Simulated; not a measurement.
# BaAg2Hf2, PBE0: a self-consistent calculation at fixed positions

Program: an electronic-structure code (development build), plane waves with its own PAW datasets. The cell is a known structure type with other elements put in, at an estimated volume, with no exact symmetry. It was generated, and needn't be a real material.

## Input

Lengths are in Å, energies in eV and positions fractional. Keys for the starting density, mixing and convergence are left out.

```yaml
crystal:
  lattice:
    - [-0.01463898, 4.68916009, -0.03269248]
    - [4.69185777, -0.01463898, -0.02877597]
    - [2.37256036, 2.37583131, -5.40911542]
  atoms:
    - { symbol: Ba, position: [0.010312, 0.022985, 0.989976] }
    - { symbol: Ag, position: [0.727609, 0.249728, 0.519156] }
    - { symbol: Ag, position: [0.268697, 0.755947, 0.475286] }
    - { symbol: Hf, position: [0.338961, 0.378204, 0.251932] }
    - { symbol: Hf, position: [0.627687, 0.621263, 0.739754] }
kpoints:
  mp_grid: { grid: [3, 3, 2], shift: [0, 0, 0] }
magnetization:
  spin_polarized: false
scf:
  occupations: { method: fermi_dirac }
hamiltonian:
  pseudopotentials: { kind: paw }
  xc: pbe0
basis:
  ecutwfc: 420
```

## Result

The hybrid ran on the mesh above. Its free energy and density were then corrected to a 4×4×4 mesh, by adding the change that a PBE run showed between the two meshes.

- Free energy: -52574.2171 eV per cell, -10514.8434 eV per atom (its zero depends on the PAW datasets)
- Valence electrons: 100
- k-points at the start of the run: 10
- Spin: not polarised

Electrons near each atom are the smooth valence density's integral over a sphere (radii in Å: Ba 1.40, Ag 1.40, Hf 1.40). The spheres may overlap, only waves up to 11 Å⁻¹ are summed, and the values aren't ionic charges.

| Atom | Electrons |
|---|---|
| Ba 1 | 7.45 |
| Ag 2 | 18.41 |
| Ag 3 | 18.39 |
| Hf 4 | 24.02 |
| Hf 5 | 24.04 |

Long-wave Fourier components of the smooth valence density, as its integral over the cell times exp(-iG·r), in electrons:

| h k l | d, Å | Re | Im |
|---|---|---|---|
| 0 0 1 | 5.378 | -27.5 | -0.17 |
| 1 0 1 | 4.321 | -26.3 | -4.19 |
| 0 1 1 | 4.320 | -18.5 | -1.24 |
| 0 1 0 | 4.281 | -24.0 | -0.86 |
| 1 0 0 | 4.276 | -23.9 | -3.09 |
| 1 -1 0 | 3.327 | 13.5 | 3.30 |
| 1 1 1 | 3.306 | 13.5 | 4.02 |
| 1 0 2 | 2.868 | 29.0 | 3.87 |
| 0 1 2 | 2.866 | 22.6 | 1.22 |
| 1 1 2 | 2.840 | 27.7 | 0.59 |
| 0 1 -1 | 2.832 | 23.0 | -1.08 |
| 1 -1 1 | 2.831 | 30.5 | 2.00 |
| 1 0 -1 | 2.829 | 36.0 | 1.66 |
| 1 -1 -1 | 2.828 | 20.4 | -0.13 |

This state isn't known to be the ground state.
